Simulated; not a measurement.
# Ga14Rb2, PBE: a self-consistent calculation at fixed positions

Program: an electronic-structure code (development build), plane waves with its own PAW datasets. The cell is disordered. It was generated, and needn't be a real material.

## Input

Lengths are in Å, energies in eV and positions fractional. Keys for the starting density, mixing and convergence are left out.

```yaml
crystal:
  lattice:
    - [8.647297, -1.100069, 0.122181]
    - [0.077629, 7.197433, -0.428208]
    - [1.671392, 0.832493, 6.255528]
  atoms:
    - { symbol: Ga, position: [0.675965, 0.351486, 0.303931] }
    - { symbol: Ga, position: [0.597623, 0.991802, 0.470508] }
    - { symbol: Ga, position: [0.736628, 0.727109, 0.255226] }
    - { symbol: Ga, position: [0.367983, 0.827844, 0.305868] }
    - { symbol: Ga, position: [0.427242, 0.973791, 0.87504] }
    - { symbol: Ga, position: [0.216149, 0.203244, 0.998859] }
    - { symbol: Ga, position: [0.707741, 0.037347, 0.017469] }
    - { symbol: Ga, position: [0.561843, 0.682481, 0.972529] }
    - { symbol: Ga, position: [0.525434, 0.309922, 0.99] }
    - { symbol: Ga, position: [0.480744, 0.622864, 0.592979] }
    - { symbol: Rb, position: [0.977827, 0.998553, 0.4871] }
    - { symbol: Rb, position: [0.05812, 0.526209, 0.269256] }
    - { symbol: Ga, position: [0.148148, 0.512949, 0.741641] }
    - { symbol: Ga, position: [0.997836, 0.917471, 0.98128] }
    - { symbol: Ga, position: [0.840647, 0.568392, 0.771968] }
    - { symbol: Ga, position: [0.385148, 0.251547, 0.586094] }
kpoints:
  mp_grid: { grid: [2, 3, 3], shift: [0.0, 0.5, 0.5] }
magnetization:
  spin_polarized: false
scf:
  occupations: { method: fermi_dirac }
  lower_state_search: "off"
hamiltonian:
  pseudopotentials: { kind: paw }
  xc: pbe
basis:
  ecutwfc: 420
```

## Result

- Free energy: -59494.6780 eV per cell, -3718.4174 eV per atom (its zero depends on the PAW datasets)
- Energy extrapolated to zero smearing: -59494.5515 eV per cell
- Valence electrons: 200
- k-points at the start of the run: 10
- Spin: not polarised

Electrons near each atom are the smooth valence density's integral over a sphere (radii in Å: Ga 1.40, Rb 1.40). The spheres may overlap, only waves up to 11 Å⁻¹ are summed, and the values aren't ionic charges.

| Atom | Electrons |
|---|---|
| Ga 1 | 11.90 |
| Ga 2 | 12.05 |
| Ga 3 | 12.07 |
| Ga 4 | 11.84 |
| Ga 5 | 12.01 |
| Ga 6 | 11.97 |
| Ga 7 | 11.91 |
| Ga 8 | 12.02 |
| Ga 9 | 11.93 |
| Ga 10 | 11.91 |
| Rb 11 | 7.48 |
| Rb 12 | 7.50 |
| Ga 13 | 11.76 |
| Ga 14 | 11.87 |
| Ga 15 | 11.75 |
| Ga 16 | 11.88 |

Long-wave Fourier components of the smooth valence density, as the integral over the cell of the density times exp(-iG·r), in electrons:

| h k l | d, Å | Re | Im |
|---|---|---|---|
| 1 0 0 | 8.356 | -39.9 | 11.6 |
| 0 1 0 | 7.121 | 5.37 | 10.5 |
| 0 0 1 | 6.283 | 20.0 | 3.36 |
| 1 -1 0 | 5.836 | 7.81 | -4.12 |
| 1 0 1 | 5.806 | 25.7 | 5.88 |
| 1 1 0 | 5.082 | -22.0 | 3.75 |
| 0 1 1 | 4.982 | 18.3 | -16.9 |
| 1 1 1 | 4.503 | -10.9 | -15.3 |
| 1 -1 1 | 4.497 | 14.6 | -3.87 |
| 1 0 -1 | 4.488 | -13.8 | 1.31 |
| 0 1 -1 | 4.481 | 6.88 | 7.38 |
| 2 0 0 | 4.178 | 15.6 | -11.1 |
| 1 -1 -1 | 4.085 | 13.4 | -13.8 |
| 2 0 1 | 3.995 | -19.1 | 4.13 |

This state isn't known to be the ground state.
